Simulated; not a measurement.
# S16P8Ge2Zn2Li4, PBE: a self-consistent calculation at fixed positions

Program: an electronic-structure code (development build), plane waves with its own PAW datasets. The cell is a stack of two films. It was generated, and needn't be a real material.

## Input

Lengths are in Å, energies in eV and positions fractional. Keys for the starting density, mixing and convergence are left out.

```yaml
crystal:
  lattice:
    - [9.106711, 0.172386, 0.005341]
    - [-0.42632, -6.236566, -0.023685]
    - [0.007209, 0.043252, 12.138364]
  atoms:
    - { symbol: S, position: [0.58817, 0.326243, 0.372351] }
    - { symbol: S, position: [0.951034, 0.210007, 0.156064] }
    - { symbol: P, position: [0.7896, 0.346574, 0.480857] }
    - { symbol: P, position: [0.496278, 0.997761, 0.425139] }
    - { symbol: P, position: [0.760565, 0.203465, 0.075265] }
    - { symbol: P, position: [0.035601, 0.515114, 0.077629] }
    - { symbol: S, position: [0.403128, 0.784518, 0.114466] }
    - { symbol: S, position: [0.125424, 0.747214, 0.411917] }
    - { symbol: S, position: [0.341102, 0.210186, 0.127247] }
    - { symbol: S, position: [0.675555, 0.879946, 0.353895] }
    - { symbol: S, position: [0.206497, 0.29468, 0.402938] }
    - { symbol: S, position: [0.88682, 0.637869, 0.166149] }
    - { symbol: P, position: [0.260723, 0.916105, 0.126909] }
    - { symbol: P, position: [0.823923, 0.990682, 0.460283] }
    - { symbol: P, position: [0.307248, 0.617334, 0.413749] }
    - { symbol: P, position: [0.707469, 0.487221, 0.058552] }
    - { symbol: Ge, position: [0.038705, 0.45425, 0.699609] }
    - { symbol: Ge, position: [0.524939, 0.807425, 0.911322] }
    - { symbol: Zn, position: [0.786091, 0.329491, 0.913732] }
    - { symbol: Zn, position: [0.301658, 0.976256, 0.700009] }
    - { symbol: S, position: [0.052011, 0.470305, 0.857942] }
    - { symbol: S, position: [0.53099, 0.839351, 0.617763] }
    - { symbol: S, position: [0.839284, 0.343356, 0.613692] }
    - { symbol: S, position: [0.27675, 0.973606, 0.848901] }
    - { symbol: S, position: [0.040941, 0.794454, 0.626807] }
    - { symbol: S, position: [0.52736, 0.525124, 0.87235] }
    - { symbol: S, position: [0.281265, 0.324667, 0.642338] }
    - { symbol: S, position: [0.741923, 0.97233, 0.843742] }
    - { symbol: Li, position: [0.307833, 0.306607, 0.891114] }
    - { symbol: Li, position: [0.78914, 0.96679, 0.688255] }
    - { symbol: Li, position: [0.019333, 0.842845, 0.911825] }
    - { symbol: Li, position: [0.521846, 0.492783, 0.707442] }
kpoints:
  mp_grid: { grid: [2, 3, 2], shift: [0.5, 0.0, 0.5] }
magnetization:
  spin_polarized: false
scf:
  occupations: { method: fermi_dirac, width: 0.027 }
  lower_state_search: "off"
hamiltonian:
  pseudopotentials: { kind: paw }
  xc: pbe
basis:
  ecutwfc: 420
```

## Result

- Free energy: -36512.5571 eV per cell, -1141.0174 eV per atom (its zero depends on the PAW datasets)
- Energy extrapolated to zero smearing: -36512.5295 eV per cell
- Valence electrons: 200
- k-points at the start of the run: 6
- Spin: not polarised

Electrons near each atom are the smooth valence density's integral over a sphere (radii in Å: S 1.32, P 1.39, Ge 1.40, Zn 1.40, Li 1.40). The spheres may overlap, only waves up to 11 Å⁻¹ are summed, and the values aren't ionic charges.

| Atom | Electrons |
|---|---|
| S 1 | 5.27 |
| S 2 | 5.51 |
| P 3 | 5.56 |
| P 4 | 4.56 |
| P 5 | 5.47 |
| P 6 | 4.88 |
| S 7 | 6.01 |
| S 8 | 5.41 |
| S 9 | 5.46 |
| S 10 | 5.73 |
| S 11 | 5.13 |
| S 12 | 5.62 |
| P 13 | 5.99 |
| P 14 | 4.76 |
| P 15 | 4.87 |
| P 16 | 5.15 |
| Ge 17 | 13.61 |
| Ge 18 | 13.52 |
| Zn 19 | 11.64 |
| Zn 20 | 11.97 |
| S 21 | 5.68 |
| S 22 | 5.19 |
| S 23 | 6.15 |
| S 24 | 5.81 |
| S 25 | 5.24 |
| S 26 | 5.95 |
| S 27 | 5.25 |
| S 28 | 5.43 |
| Li 29 | 2.99 |
| Li 30 | 3.31 |
| Li 31 | 2.50 |
| Li 32 | 3.14 |

Long-wave Fourier components of the smooth valence density, as its integral over the cell times exp(-iG·r), in electrons:

| h k l | d, Å | Re | Im |
|---|---|---|---|
| 0 0 1 | 12.138 | 10.3 | 31.8 |
| 1 0 0 | 9.074 | -0.95 | 0.68 |
| 1 0 1 | 7.270 | -0.98 | 13.3 |
| 1 0 -1 | 7.266 | -14.0 | 8.32 |
| 0 1 0 | 6.227 | -2.82 | -1.40 |
| 0 0 2 | 6.069 | 1.69 | 4.50 |
| 0 1 -1 | 5.557 | -3.13 | 3.59 |
| 0 1 1 | 5.524 | -6.48 | -0.69 |
| 1 -1 0 | 5.357 | -36.4 | 7.83 |
| 1 0 2 | 5.046 | -23.2 | -4.21 |
| 1 0 -2 | 5.043 | 5.19 | 38.7 |
| 1 1 0 | 4.938 | -13.7 | -24.9 |
| 1 -1 1 | 4.913 | -10.2 | -11.0 |
| 1 -1 -1 | 4.889 | 0.71 | 11.2 |

This state isn't known to be the ground state.
